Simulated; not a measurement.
# O4Na2Cu2, r2SCAN +U: a self-consistent calculation at fixed positions

Program: an electronic-structure code (development build), plane waves with its own PAW datasets. The cell matches entry 1527508 of the Crystallography Open Database, at 0.964 times its volume per atom.

## Input

Lengths are in Å, energies in eV and positions fractional. Keys for the starting density, mixing and convergence are left out.

```yaml
crystal:
  lattice:
    - [2.71476414, 0.0, 0.0]
    - [-4.07250186, 5.18267047, 0.0]
    - [-2.71768834, -0.06632797, 6.27685478]
  atoms:
    - { symbol: O, position: [0.805, 0.23, 0.46] }
    - { symbol: O, position: [0.805, 0.23, 0.96] }
    - { symbol: O, position: [0.195, 0.77, 0.04] }
    - { symbol: O, position: [0.195, 0.77, 0.54] }
    - { symbol: Na, position: [0.5, 0.5, 0.25] }
    - { symbol: Na, position: [0.5, 0.5, 0.75] }
    - { symbol: Cu, position: [0.0, 0.0, 0.0] }
    - { symbol: Cu, position: [0.0, 0.0, 0.5] }
kpoints:
  mp_grid: { grid: [9, 4, 3], shift: [0.0, 0.5, 0.5] }
magnetization:
  spin_polarized: true
scf:
  occupations: { method: fermi_dirac, width: 0.0139 }
hamiltonian:
  pseudopotentials: { kind: paw }
  xc: r2scan
  hubbard:
    projectors: all-electron-ortho-atomic
    sites: [{ species: Cu, l: d, u: 3.12, j: 0.61 }]
basis:
  ecutwfc: 500
```

## Result

- Free energy: -18511.2985 eV per cell, -2313.9123 eV per atom (its zero depends on the PAW datasets)
- Energy extrapolated to zero smearing: -18511.2985 eV per cell
- Valence electrons: 80
- k-points at the start of the run: 54
- Spin: collinear, with every site's spin moment under 0.01 μB

Electrons near each atom are the smooth valence density's integral over a sphere (radii in Å: O 0.95, Na 1.40, Cu 1.40). The spheres may overlap, only waves up to 11 Å⁻¹ are summed, and the values aren't ionic charges.

| Atom | Electrons |
|---|---|
| O 1 | 5.69 |
| O 2 | 5.69 |
| O 3 | 5.69 |
| O 4 | 5.69 |
| Na 5 | 8.53 |
| Na 6 | 8.53 |
| Cu 7 | 19.92 |
| Cu 8 | 19.92 |

Long-wave Fourier components of the smooth valence density, as the integral over the cell of the density times exp(-iG·r), in electrons:

| h k l | d, Å | Re | Im |
|---|---|---|---|
| 0 1 0 | 5.182 | 21.0 | 0.00 |
| 0 0 2 | 3.138 | 31.8 | 0.00 |
| 0 1 -2 | 2.697 | 33.9 | 0.00 |
| 0 1 2 | 2.672 | 49.4 | 0.00 |
| 0 2 0 | 2.591 | 23.6 | 0.00 |
| 1 -1 -2 | 2.425 | 5.23 | 0.00 |
| 1 -2 0 | 2.425 | 5.23 | 0.00 |
| 1 -2 -2 | 2.421 | 24.4 | 0.00 |
| 1 -1 0 | 2.420 | 24.4 | 0.00 |
| 1 0 -2 | 2.025 | 43.2 | 0.00 |
| 1 -3 0 | 2.025 | 43.2 | 0.00 |
| 1 -3 -2 | 2.017 | 16.4 | 0.00 |
| 1 0 0 | 2.017 | 16.4 | 0.00 |
| 0 2 -2 | 2.009 | 0.43 | 0.00 |

This state isn't known to be the ground state.
